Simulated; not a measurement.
# Ga2CaAl2, a composed functional: a self-consistent calculation at fixed positions

Program: an electronic-structure code (development build), plane waves with its own PAW datasets. The cell is strained, with displaced atoms. It was generated, and needn't be a real material.

## Input

Lengths are in Å, energies in eV and positions fractional. Keys for the starting density, mixing and convergence are left out.

```yaml
crystal:
  lattice:
    - [-0.015452, 4.136931, -0.057861]
    - [4.265225, -0.015452, -0.013494]
    - [2.142258, 2.135229, -5.327321]
  atoms:
    - { symbol: Ga, position: [0.442511, 0.355606, 0.221229] }
    - { symbol: Ga, position: [0.531853, 0.555425, 0.814318] }
    - { symbol: Ca, position: [0.013912, 0.957475, 0.970744] }
    - { symbol: Al, position: [0.806542, 0.193656, 0.520036] }
    - { symbol: Al, position: [0.254305, 0.752808, 0.500032] }
kpoints:
  mp_grid: { grid: [5, 5, 4], shift: [0.5, 0.0, 0.0] }
magnetization:
  spin_polarized: false
scf:
  occupations: { method: fermi_dirac }
  lower_state_search: "off"
hamiltonian:
  pseudopotentials: { kind: paw }
  xc: { exchange: { pbe: 0.32, slater: 0.68 }, correlation: lda }
basis:
  ecutwfc: 420
```

## Result

- Free energy: -10329.2478 eV per cell, -2065.8496 eV per atom (its zero depends on the PAW datasets)
- Energy extrapolated to zero smearing: -10329.2271 eV per cell
- Valence electrons: 42
- k-points at the start of the run: 51
- Spin: not polarised

Electrons near each atom are the smooth valence density's integral over a sphere (radii in Å: Ga 1.40, Ca 1.40, Al 1.40). The spheres may overlap, only waves up to 11 Å⁻¹ are summed, and the values aren't ionic charges.

| Atom | Electrons |
|---|---|
| Ga 1 | 12.46 |
| Ga 2 | 12.45 |
| Ca 3 | 8.53 |
| Al 4 | 2.20 |
| Al 5 | 2.21 |

Long-wave Fourier components of the smooth valence density, as its integral over the cell times exp(-iG·r), in electrons:

| h k l | d, Å | Re | Im |
|---|---|---|---|
| 0 0 1 | 5.290 | 10.7 | 0.97 |
| 0 1 1 | 3.965 | -10.5 | 0.21 |
| 0 1 0 | 3.947 | -9.15 | -2.76 |
| 1 0 1 | 3.889 | -4.96 | 1.16 |
| 1 0 0 | 3.816 | -12.6 | -2.25 |
| 1 -1 0 | 2.980 | 21.1 | -4.96 |
| 1 1 1 | 2.958 | 20.5 | 6.25 |
| 0 1 2 | 2.727 | 10.3 | 3.41 |
| 1 0 2 | 2.721 | 16.3 | -0.23 |
| 0 1 -1 | 2.709 | 10.2 | 2.56 |
| 1 0 -1 | 2.647 | 4.57 | -1.36 |
| 0 0 2 | 2.645 | -8.69 | 4.88 |
| 1 -1 1 | 2.614 | 4.32 | -0.73 |
| 1 1 2 | 2.609 | 3.35 | 2.28 |

This state isn't known to be the ground state.
